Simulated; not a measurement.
# ScSb, HSE06 with spin-orbit coupling: a self-consistent calculation at fixed positions

Program: an electronic-structure code (development build), plane waves with its own PAW datasets. The cell is a known structure type with other elements put in, at an estimated volume. It was generated, and needn't be a real material.

## Input

Lengths are in Å, energies in eV and positions fractional. Keys for the starting density, mixing and convergence are left out.

```yaml
crystal:
  lattice:
    - [0.0, 3.001552, 3.001552]
    - [3.001552, 0.0, 3.001552]
    - [3.001552, 3.001552, 0.0]
  atoms:
    - { symbol: Sc, position: [0.0, 0.0, 0.0] }
    - { symbol: Sb, position: [0.5, 0.5, 0.5] }
kpoints:
  mp_grid: { grid: [3, 3, 3], shift: [0, 0, 0] }
magnetization:
  noncollinear: true
  spin_orbit: true
scf:
  occupations: { method: fermi_dirac }
hamiltonian:
  pseudopotentials: { kind: paw_fr }
  xc: hse06
basis:
  ecutwfc: 420
```

## Result

The hybrid ran on the mesh above. Its free energy and density were then corrected to a 5×5×5 mesh, by adding the change that a PBE run showed between the two meshes.

- Free energy: -8624.6418 eV per cell, -4312.3209 eV per atom (its zero depends on the PAW datasets)
- Valence electrons: 26
- k-points at the start of the run: 4
- Spin: spinor wavefunctions, with every site's spin moment under 0.01 μB

Electrons near each atom are the smooth valence density's integral over a sphere (radii in Å: Sc 1.40, Sb 1.40). The spheres may overlap, only waves up to 11 Å⁻¹ are summed, and the values aren't ionic charges.

| Atom | Electrons |
|---|---|
| Sc 1 | 9.29 |
| Sb 2 | 13.28 |

Long-wave Fourier components of the smooth valence density, as its integral over the cell times exp(-iG·r), in electrons:

| h k l | d, Å | Re | Im |
|---|---|---|---|
| 0 1 0 | 3.466 | -3.05 | 0.00 |
| 1 0 0 | 3.466 | -3.05 | 0.00 |
| 0 0 1 | 3.466 | -3.05 | 0.00 |
| 1 1 1 | 3.466 | -3.05 | 0.00 |
| 0 1 1 | 3.002 | 15.1 | 0.00 |
| 1 0 1 | 3.002 | 15.1 | 0.00 |
| 1 1 0 | 3.002 | 15.1 | 0.00 |
| 0 1 -1 | 2.122 | 10.6 | 0.00 |
| 1 0 -1 | 2.122 | 10.6 | 0.00 |
| 1 1 2 | 2.122 | 10.6 | 0.00 |
| 1 2 1 | 2.122 | 10.6 | 0.00 |
| 1 -1 0 | 2.122 | 10.6 | 0.00 |
| 2 1 1 | 2.122 | 10.6 | 0.00 |
| 0 2 1 | 1.810 | -1.57 | 0.00 |

This state isn't known to be the ground state.
